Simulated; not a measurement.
# H4PdK2, a composed functional: a self-consistent calculation at fixed positions

Program: an electronic-structure code (development build), plane waves with its own PAW datasets. The cell is a known structure type with other elements put in, then strained and with its atoms displaced. It was generated, and needn't be a real material.

## Input

Lengths are in Å, energies in eV and positions fractional. Keys for the starting density, mixing and convergence are left out.

```yaml
crystal:
  lattice:
    - [-2.872169, 2.806161, 3.697374]
    - [3.106456, -2.938209, 3.981283]
    - [2.826506, 2.892546, -3.79971]
  atoms:
    - { symbol: H, position: [0.22506, 0.226543, 0.436771] }
    - { symbol: H, position: [0.255719, 0.800468, 0.002606] }
    - { symbol: H, position: [0.727516, 0.765129, 0.539558] }
    - { symbol: H, position: [0.790871, 0.198545, 0.974938] }
    - { symbol: Pd, position: [0.002517, 0.99818, 0.033289] }
    - { symbol: K, position: [0.775226, 0.266534, 0.479549] }
    - { symbol: K, position: [0.214304, 0.730236, 0.454028] }
kpoints:
  mp_grid: { grid: [2, 2, 3], shift: [0, 0, 0] }
magnetization:
  spin_polarized: false
scf:
  occupations: { method: fermi_dirac, width: 0.1193 }
hamiltonian:
  pseudopotentials: { kind: paw }
  xc: { preset: r2scan0, exx: 0.16 }
basis:
  ecutwfc: 500
```

## Result

The hybrid ran on the mesh above. Its free energy and density were then corrected to a 4×4×5 mesh, by adding the change that an r2SCAN run showed between the two meshes.

- Free energy: -10135.1938 eV per cell, -1447.8848 eV per atom (its zero depends on the PAW datasets)
- Valence electrons: 40
- k-points at the start of the run: 8
- Spin: not polarised

Electrons near each atom are the smooth valence density's integral over a sphere (radii in Å: H 0.66, Pd 1.40, K 1.40). The spheres may overlap, only waves up to 11 Å⁻¹ are summed, and the values aren't ionic charges.

| Atom | Electrons |
|---|---|
| H 1 | 0.67 |
| H 2 | 0.61 |
| H 3 | 0.59 |
| H 4 | 0.64 |
| Pd 5 | 17.37 |
| K 6 | 7.84 |
| K 7 | 7.84 |

Long-wave Fourier components of the smooth valence density, as the integral over the cell of the density times exp(-iG·r), in electrons:

| h k l | d, Å | Re | Im |
|---|---|---|---|
| 0 1 0 | 4.831 | 14.4 | 0.21 |
| 0 1 -1 | 4.649 | 15.8 | 3.13 |
| 1 0 -1 | 4.556 | 14.0 | 3.01 |
| 1 0 0 | 4.498 | 17.4 | -0.19 |
| 1 -1 0 | 4.135 | 1.63 | -0.20 |
| 0 0 1 | 4.077 | 1.52 | -5.59 |
| 1 1 -1 | 3.832 | 5.14 | 4.55 |
| 1 -1 -1 | 2.962 | 18.6 | 0.49 |
| 0 2 -1 | 2.910 | 20.7 | 0.81 |
| 1 -1 1 | 2.848 | 17.4 | -0.58 |
| 1 1 0 | 2.817 | 20.1 | -0.13 |
| 1 1 -2 | 2.769 | 18.7 | 0.61 |
| 2 0 -1 | 2.721 | 19.2 | 1.35 |
| 1 -2 0 | 2.555 | 9.72 | -0.19 |

This state isn't known to be the ground state.
